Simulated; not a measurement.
# PbLi, r2SCAN: a self-consistent calculation at fixed positions

Program: an electronic-structure code (development build), plane waves with its own PAW datasets. The cell matches entry 1522614 of the Crystallography Open Database, at 0.979 times its volume per atom.

## Input

Lengths are in Å, energies in eV and positions fractional. Keys for the starting density, mixing and convergence are left out.

```yaml
crystal:
  lattice:
    - [3.49743158, 0.0, 0.0]
    - [0.0, 3.49743158, 0.0]
    - [0.0, 0.0, 3.49743158]
  atoms:
    - { symbol: Pb, position: [0.0, 0.0, 0.0] }
    - { symbol: Li, position: [0.5, 0.5, 0.5] }
kpoints:
  mp_grid: { grid: [5, 5, 5], shift: [0.5, 0.5, 0.5] }
magnetization:
  spin_polarized: false
scf:
  occupations: { method: fermi_dirac }
  lower_state_search: "off"
hamiltonian:
  pseudopotentials: { kind: paw }
  xc: r2scan
basis:
  ecutwfc: 500
```

## Result

- Free energy: -12126.6602 eV per cell, -6063.3301 eV per atom (its zero depends on the PAW datasets)
- Energy extrapolated to zero smearing: -12126.6453 eV per cell
- Valence electrons: 17
- k-points at the start of the run: 10
- Spin: not polarised

Electrons near each atom are the smooth valence density's integral over a sphere (radii in Å: Pb 1.40, Li 1.40). The spheres may overlap, only waves up to 11 Å⁻¹ are summed, and the values aren't ionic charges.

| Atom | Electrons |
|---|---|
| Pb 1 | 12.06 |
| Li 2 | 2.63 |

Long-wave Fourier components of the smooth valence density, as its integral over the cell times exp(-iG·r), in electrons:

| h k l | d, Å | Re | Im |
|---|---|---|---|
| 0 0 1 | 3.497 | 6.68 | 0.00 |
| 0 1 0 | 3.497 | 6.68 | 0.00 |
| 1 0 0 | 3.497 | 6.68 | 0.00 |
| 0 1 1 | 2.473 | 7.54 | 0.00 |
| 0 1 -1 | 2.473 | 7.54 | 0.00 |
| 1 0 1 | 2.473 | 7.54 | 0.00 |
| 1 0 -1 | 2.473 | 7.54 | 0.00 |
| 1 1 0 | 2.473 | 7.54 | 0.00 |
| 1 -1 0 | 2.473 | 7.54 | 0.00 |
| 1 1 1 | 2.019 | 2.82 | 0.00 |
| 1 1 -1 | 2.019 | 2.82 | 0.00 |
| 1 -1 1 | 2.019 | 2.82 | 0.00 |
| 1 -1 -1 | 2.019 | 2.82 | 0.00 |
| 0 0 2 | 1.749 | 4.68 | 0.00 |

This state isn't known to be the ground state.
